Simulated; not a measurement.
# YGa4Ti2, LDA with spin-orbit coupling: a self-consistent calculation at fixed positions

Program: an electronic-structure code (development build), plane waves with its own PAW datasets. The cell is strained, with displaced atoms. It was generated, and needn't be a real material.

## Input

Lengths are in Å, energies in eV and positions fractional. Keys for the starting density, mixing and convergence are left out.

```yaml
crystal:
  lattice:
    - [-3.508149, 3.488723, 2.977755]
    - [3.433983, -3.43779, 2.824642]
    - [3.321069, 3.250709, -2.915416]
  atoms:
    - { symbol: "Y", position: [0.026025, 0.021411, 0.994447] }
    - { symbol: Ga, position: [0.316986, 0.327842, 0.603263] }
    - { symbol: Ga, position: [0.321119, 0.746947, 0.998464] }
    - { symbol: Ga, position: [0.697078, 0.637121, 0.441804] }
    - { symbol: Ga, position: [0.699685, 0.294246, 0.958242] }
    - { symbol: Ti, position: [0.752003, 0.23199, 0.492389], spin: 1, spin_axis: [0.60537, 0.59255, -0.53143] }
    - { symbol: Ti, position: [0.274549, 0.69322, 0.490381], spin: 1, spin_axis: [0.60537, 0.59255, -0.53143] }
kpoints:
  mp_grid: { grid: [4, 4, 4], shift: [0.5, 0.0, 0.5] }
magnetization:
  noncollinear: true
  spin_orbit: true
scf:
  occupations: { method: gaussian, width: 0.0107 }
hamiltonian:
  pseudopotentials: { kind: paw_fr }
  xc: lda
basis:
  ecutwfc: 420
```

## Result

- Free energy: -23477.4885 eV per cell, -3353.9269 eV per atom (its zero depends on the PAW datasets)
- Energy extrapolated to zero smearing: -23477.4883 eV per cell
- Valence electrons: 87
- k-points at the start of the run: 64
- Spin: spinor wavefunctions
- Total spin moment of the cell: about (0.0, 0.0, 0.0) μB

Electrons near each atom are the smooth valence density's integral over a sphere (radii in Å: Y 1.40, Ga 1.40, Ti 1.40). The spheres may overlap, only waves up to 11 Å⁻¹ are summed, and the values aren't ionic charges. The spin moments are the program's own, under a smooth weight round each atom that overlaps its neighbours', so an atom can show some of a neighbour's spin and they needn't add up to the total.

| Atom | Electrons | Spin moment (x, y, z), μB |
|---|---|---|
| Y 1 | 8.96 | 0.00, 0.00, 0.00 |
| Ga 2 | 12.26 | 0.00, 0.00, 0.00 |
| Ga 3 | 12.17 | 0.00, 0.00, 0.00 |
| Ga 4 | 12.22 | 0.00, 0.00, 0.00 |
| Ga 5 | 12.13 | 0.00, 0.00, 0.00 |
| Ti 6 | 10.91 | 0.01, 0.01, -0.01 |
| Ti 7 | 10.92 | 0.01, 0.01, -0.01 |

Long-wave Fourier components of the smooth valence density, as its integral over the cell times exp(-iG·r), in electrons:

| h k l | d, Å | Re | Im |
|---|---|---|---|
| 1 -1 0 | 4.902 | -7.92 | 1.23 |
| 0 0 1 | 4.639 | -8.77 | 4.91 |
| 1 0 -1 | 4.454 | 0.70 | -0.89 |
| 1 0 0 | 4.431 | -9.90 | -0.22 |
| 0 1 -1 | 4.358 | 5.78 | 1.15 |
| 0 1 0 | 4.344 | -10.0 | -2.42 |
| 1 -1 -1 | 3.373 | -11.8 | -4.64 |
| 1 -1 1 | 3.365 | -11.8 | -1.72 |
| 1 1 -1 | 2.900 | 23.4 | -5.58 |
| 2 -1 -1 | 2.759 | 7.35 | -0.76 |
| 2 -1 0 | 2.751 | 18.9 | -1.82 |
| 1 -2 1 | 2.690 | 17.4 | 4.53 |
| 1 -2 0 | 2.689 | 6.45 | 3.63 |
| 1 0 -2 | 2.646 | 11.0 | 2.27 |

This state isn't known to be the ground state.
